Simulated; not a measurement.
# In2V2O8, r2SCAN: a self-consistent calculation at fixed positions

Program: an electronic-structure code (development build), plane waves with its own PAW datasets. The cell matches entry 4336635 of the Crystallography Open Database, at 1.038 times its volume per atom.

## Input

Lengths are in Å, energies in eV and positions fractional. Keys for the starting density, mixing and convergence are left out.

```yaml
crystal:
  lattice:
    - [2.90463321, 4.29873566, 0.0]
    - [2.90463321, -4.29873566, 0.0]
    - [0.0, 0.0, -6.66374897]
  atoms:
    - { symbol: In, position: [0.0, 0.0, 0.0] }
    - { symbol: In, position: [0.0, 0.0, 0.5] }
    - { symbol: V, position: [0.3617, 0.6383, 0.75] }
    - { symbol: V, position: [0.6383, 0.3617, 0.25] }
    - { symbol: O, position: [0.7399, 0.7737, 0.75] }
    - { symbol: O, position: [0.2601, 0.2263, 0.25] }
    - { symbol: O, position: [0.7737, 0.7399, 0.25] }
    - { symbol: O, position: [0.2263, 0.2601, 0.75] }
    - { symbol: O, position: [0.7492, 0.2508, 0.0427] }
    - { symbol: O, position: [0.2508, 0.7492, 0.5427] }
    - { symbol: O, position: [0.2508, 0.7492, 0.9573] }
    - { symbol: O, position: [0.7492, 0.2508, 0.4573] }
kpoints:
  mp_grid: { grid: [4, 4, 3], shift: [0.5, 0.5, 0.0] }
magnetization:
  spin_polarized: false
scf:
  occupations: { method: fermi_dirac }
  lower_state_search: "off"
hamiltonian:
  pseudopotentials: { kind: paw }
  xc: r2scan
basis:
  ecutwfc: 500
```

## Result

- Free energy: -21612.8014 eV per cell, -1801.0668 eV per atom (its zero depends on the PAW datasets)
- Energy extrapolated to zero smearing: -21612.8014 eV per cell
- Valence electrons: 100
- k-points at the start of the run: 12
- Spin: not polarised

Electrons near each atom are the smooth valence density's integral over a sphere (radii in Å: In 1.40, V 1.40, O 0.95). The spheres may overlap, only waves up to 11 Å⁻¹ are summed, and the values aren't ionic charges.

| Atom | Electrons |
|---|---|
| In 1 | 11.47 |
| In 2 | 11.47 |
| V 3 | 14.34 |
| V 4 | 14.34 |
| O 5 | 5.73 |
| O 6 | 5.73 |
| O 7 | 5.73 |
| O 8 | 5.73 |
| O 9 | 5.73 |
| O 10 | 5.73 |
| O 11 | 5.73 |
| O 12 | 5.73 |

Long-wave Fourier components of the smooth valence density, as its integral over the cell times exp(-iG·r), in electrons:

| h k l | d, Å | Re | Im |
|---|---|---|---|
| 0 1 0 | 4.814 | 7.36 | 0.00 |
| 1 0 0 | 4.814 | 7.36 | 0.00 |
| 1 -1 0 | 4.299 | 15.0 | 0.00 |
| 0 1 1 | 3.902 | -19.7 | 0.00 |
| 0 1 -1 | 3.902 | 19.7 | 0.00 |
| 1 0 1 | 3.902 | 19.7 | 0.00 |
| 1 0 -1 | 3.902 | -19.7 | 0.00 |
| 1 -1 1 | 3.612 | -22.1 | 0.00 |
| 1 -1 -1 | 3.612 | 22.1 | 0.00 |
| 0 0 2 | 3.332 | -4.11 | 0.00 |
| 1 1 0 | 2.905 | 30.3 | 0.00 |
| 0 1 2 | 2.740 | 22.9 | 0.00 |
| 0 1 -2 | 2.740 | 22.9 | 0.00 |
| 1 0 2 | 2.740 | 22.9 | 0.00 |

This state isn't known to be the ground state.
